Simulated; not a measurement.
# I2N2Lu2, PBE: a self-consistent calculation at fixed positions

Program: an electronic-structure code (development build), plane waves with its own PAW datasets. The cell is a known structure type with other elements put in, then strained and with its atoms displaced. It was generated, and needn't be a real material.

## Input

Lengths are in Å, energies in eV and positions fractional. Keys for the starting density, mixing and convergence are left out.

```yaml
crystal:
  lattice:
    - [4.012897, -0.03405, 0.005192]
    - [-0.03405, 4.037412, 0.016202]
    - [0.011978, 0.037383, 9.115078]
  atoms:
    - { symbol: I, position: [0.013252, 0.48101, 0.706286] }
    - { symbol: I, position: [0.51287, 0.007243, 0.323751] }
    - { symbol: "N", position: [0.062903, 0.061478, 0.008331] }
    - { symbol: "N", position: [0.427671, 0.47455, 0.994228] }
    - { symbol: Lu, position: [0.016065, 0.487089, 0.137421] }
    - { symbol: Lu, position: [0.531423, 0.990862, 0.867462] }
kpoints:
  mp_grid: { grid: [5, 5, 2], shift: [0.5, 0.0, 0.5] }
magnetization:
  spin_polarized: false
scf:
  occupations: { method: fermi_dirac }
  lower_state_search: "off"
hamiltonian:
  pseudopotentials: { kind: paw }
  xc: pbe
basis:
  ecutwfc: 420
```

## Result

- Free energy: -45263.1161 eV per cell, -7543.8527 eV per atom (its zero depends on the PAW datasets)
- Energy extrapolated to zero smearing: -45263.0693 eV per cell
- Valence electrons: 94
- k-points at the start of the run: 25
- Spin: not polarised

Electrons near each atom are the smooth valence density's integral over a sphere (radii in Å: I 1.40, N 1.02, Lu 1.40). The spheres may overlap, only waves up to 11 Å⁻¹ are summed, and the values aren't ionic charges.

| Atom | Electrons |
|---|---|
| I 1 | 15.17 |
| I 2 | 15.12 |
| N 3 | 4.71 |
| N 4 | 4.71 |
| Lu 5 | 23.07 |
| Lu 6 | 22.87 |

Long-wave Fourier components of the smooth valence density, as its integral over the cell times exp(-iG·r), in electrons:

| h k l | d, Å | Re | Im |
|---|---|---|---|
| 0 0 1 | 9.115 | 29.5 | 0.50 |
| 0 0 2 | 4.557 | -15.7 | 3.70 |
| 0 1 0 | 4.037 | -0.17 | -4.79 |
| 1 0 0 | 4.013 | 0.41 | -1.56 |
| 0 1 1 | 3.702 | -3.07 | 4.33 |
| 0 1 -1 | 3.680 | -0.72 | -7.95 |
| 1 0 1 | 3.676 | -0.53 | -8.72 |
| 1 0 -1 | 3.669 | 4.36 | 4.33 |
| 0 0 3 | 3.038 | -4.44 | -3.93 |
| 0 1 2 | 3.034 | 0.59 | 46.7 |
| 1 0 2 | 3.016 | -9.79 | -50.4 |
| 0 1 -2 | 3.010 | 6.07 | -47.3 |
| 1 0 -2 | 3.007 | 2.68 | 45.0 |
| 1 -1 0 | 2.870 | -45.4 | 10.5 |

This state isn't known to be the ground state.
